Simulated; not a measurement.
# H6Cs2Be2, PBE: a self-consistent calculation at fixed positions

Program: an electronic-structure code (development build), plane waves with its own PAW datasets. The cell is disordered. It was generated, and needn't be a real material.

## Input

Lengths are in Å, energies in eV and positions fractional. Keys for the starting density, mixing and convergence are left out.

```yaml
crystal:
  lattice:
    - [6.024347, 0.994514, 0.424585]
    - [-0.252024, 6.968948, -0.47493]
    - [0.848782, -1.364022, 5.712478]
  atoms:
    - { symbol: H, position: [0.561235, 0.137322, 0.43277] }
    - { symbol: H, position: [0.622513, 0.917842, 0.227314] }
    - { symbol: Cs, position: [0.703364, 0.496657, 0.270471] }
    - { symbol: Cs, position: [0.180584, 0.88584, 0.049148] }
    - { symbol: H, position: [0.588601, 0.08285, 0.105734] }
    - { symbol: H, position: [0.264411, 0.3253, 0.240414] }
    - { symbol: H, position: [0.752578, 0.963018, 0.44146] }
    - { symbol: H, position: [0.29196, 0.484225, 0.627459] }
    - { symbol: Be, position: [0.002865, 0.378049, 0.677037] }
    - { symbol: Be, position: [0.727888, 0.911825, 0.762479] }
kpoints:
  mp_grid: { grid: [3, 3, 3], shift: [0.0, 0.5, 0.5] }
magnetization:
  spin_polarized: false
scf:
  occupations: { method: fermi_dirac }
  lower_state_search: "off"
hamiltonian:
  pseudopotentials: { kind: paw }
  xc: pbe
basis:
  ecutwfc: 420
```

## Result

- Free energy: -11611.3551 eV per cell, -1161.1355 eV per atom (its zero depends on the PAW datasets)
- Energy extrapolated to zero smearing: -11611.2855 eV per cell
- Valence electrons: 28
- k-points at the start of the run: 14
- Spin: not polarised

Electrons near each atom are the smooth valence density's integral over a sphere (radii in Å: H 0.66, Cs 1.40, Be 1.31). The spheres may overlap, only waves up to 11 Å⁻¹ are summed, and the values aren't ionic charges.

| Atom | Electrons |
|---|---|
| H 1 | 0.47 |
| H 2 | 0.49 |
| Cs 3 | 6.69 |
| Cs 4 | 6.68 |
| H 5 | 0.52 |
| H 6 | 0.53 |
| H 7 | 0.52 |
| H 8 | 0.54 |
| Be 9 | 1.09 |
| Be 10 | 1.17 |

Long-wave Fourier components of the smooth valence density, as its integral over the cell times exp(-iG·r), in electrons:

| h k l | d, Å | Re | Im |
|---|---|---|---|
| 0 1 0 | 6.555 | 0.03 | 2.49 |
| 1 0 0 | 5.928 | -0.56 | 2.19 |
| 0 0 1 | 5.525 | 3.25 | -7.96 |
| 0 1 -1 | 5.134 | 5.16 | 1.56 |
| 1 1 0 | 4.864 | 2.96 | -3.34 |
| 1 0 1 | 4.570 | 5.50 | -2.44 |
| 1 -1 0 | 4.043 | -0.58 | -5.39 |
| 1 -1 1 | 3.999 | -8.05 | -5.53 |
| 1 1 -1 | 3.773 | 7.37 | -0.84 |
| 0 1 1 | 3.673 | 3.93 | 4.44 |
| 1 0 -1 | 3.663 | -1.28 | -6.53 |
| 1 1 1 | 3.540 | -0.21 | -3.32 |
| 0 2 -1 | 3.339 | -1.55 | 6.28 |
| 0 2 0 | 3.277 | 5.74 | 5.10 |

This state isn't known to be the ground state.
